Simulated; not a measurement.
# Se2GdCs, r2SCAN0: a self-consistent calculation at fixed positions

Program: an electronic-structure code (development build), plane waves with its own PAW datasets. The cell is a known structure type with other elements put in, at an estimated volume. It was generated, and needn't be a real material.

## Input

Lengths are in Å, energies in eV and positions fractional. Keys for the starting density, mixing and convergence are left out.

```yaml
crystal:
  lattice:
    - [4.266901, 0.0, 0.0]
    - [-2.133451, 3.695245, 0.0]
    - [-2.133451, 1.231748, 7.932771]
  atoms:
    - { symbol: Se, position: [0.23314, 0.76686, 0.69942] }
    - { symbol: Se, position: [0.76686, 0.23314, 0.30058] }
    - { symbol: Gd, position: [0.5, 0.5, 0.5], spin: 7.0 }
    - { symbol: Cs, position: [0.0, 0.0, 0.0] }
kpoints:
  mp_grid: { grid: [3, 3, 1], shift: [0, 0, 0] }
magnetization:
  spin_polarized: true
scf:
  occupations: { method: fermi_dirac, width: 0.0891 }
hamiltonian:
  pseudopotentials: { kind: paw }
  xc: r2scan0
basis:
  ecutwfc: 500
```

## Result

The hybrid ran on the mesh above. Its free energy and density were then corrected to a 5×5×3 mesh, by adding the change that an r2SCAN run showed between the two meshes.

- Free energy: -25993.4330 eV per cell, -6498.3582 eV per atom (its zero depends on the PAW datasets)
- Valence electrons: 59
- k-points at the start of the run: 4
- Spin: collinear
- Total spin moment of the cell: about 7.0 μB

Electrons near each atom are the smooth valence density's integral over a sphere (radii in Å: Se 1.40, Gd 1.40, Cs 1.40). The spheres may overlap, only waves up to 11 Å⁻¹ are summed, and the values aren't ionic charges. The spin moments are the program's own, from other spheres that don't overlap.

| Atom | Electrons | Spin moment, μB |
|---|---|---|
| Se 1 | 15.19 | -0.04 |
| Se 2 | 15.19 | -0.04 |
| Gd 3 | 15.50 | 7.03 |
| Cs 4 | 6.70 | 0.00 |

Long-wave Fourier components of the smooth valence density, as its integral over the cell times exp(-iG·r), in electrons:

| h k l | d, Å | Re | Im |
|---|---|---|---|
| 0 0 1 | 7.933 | -18.2 | 0.00 |
| 0 0 2 | 3.966 | -3.44 | 0.00 |
| 0 1 0 | 3.651 | -5.11 | 0.00 |
| 1 0 0 | 3.651 | -5.11 | 0.00 |
| 1 -1 -1 | 3.651 | -5.11 | 0.00 |
| 0 1 1 | 3.529 | -8.01 | 0.00 |
| 1 0 -1 | 3.529 | -8.01 | 0.00 |
| 1 -1 0 | 3.529 | -8.01 | 0.00 |
| 0 1 -1 | 3.139 | 34.6 | 0.00 |
| 1 0 1 | 3.139 | 34.6 | 0.00 |
| 1 -1 -2 | 3.139 | 34.6 | 0.00 |
| 0 1 2 | 2.919 | 3.59 | 0.00 |
| 1 0 -2 | 2.919 | 3.59 | 0.00 |
| 1 -1 1 | 2.919 | 3.59 | 0.00 |

This state isn't known to be the ground state.
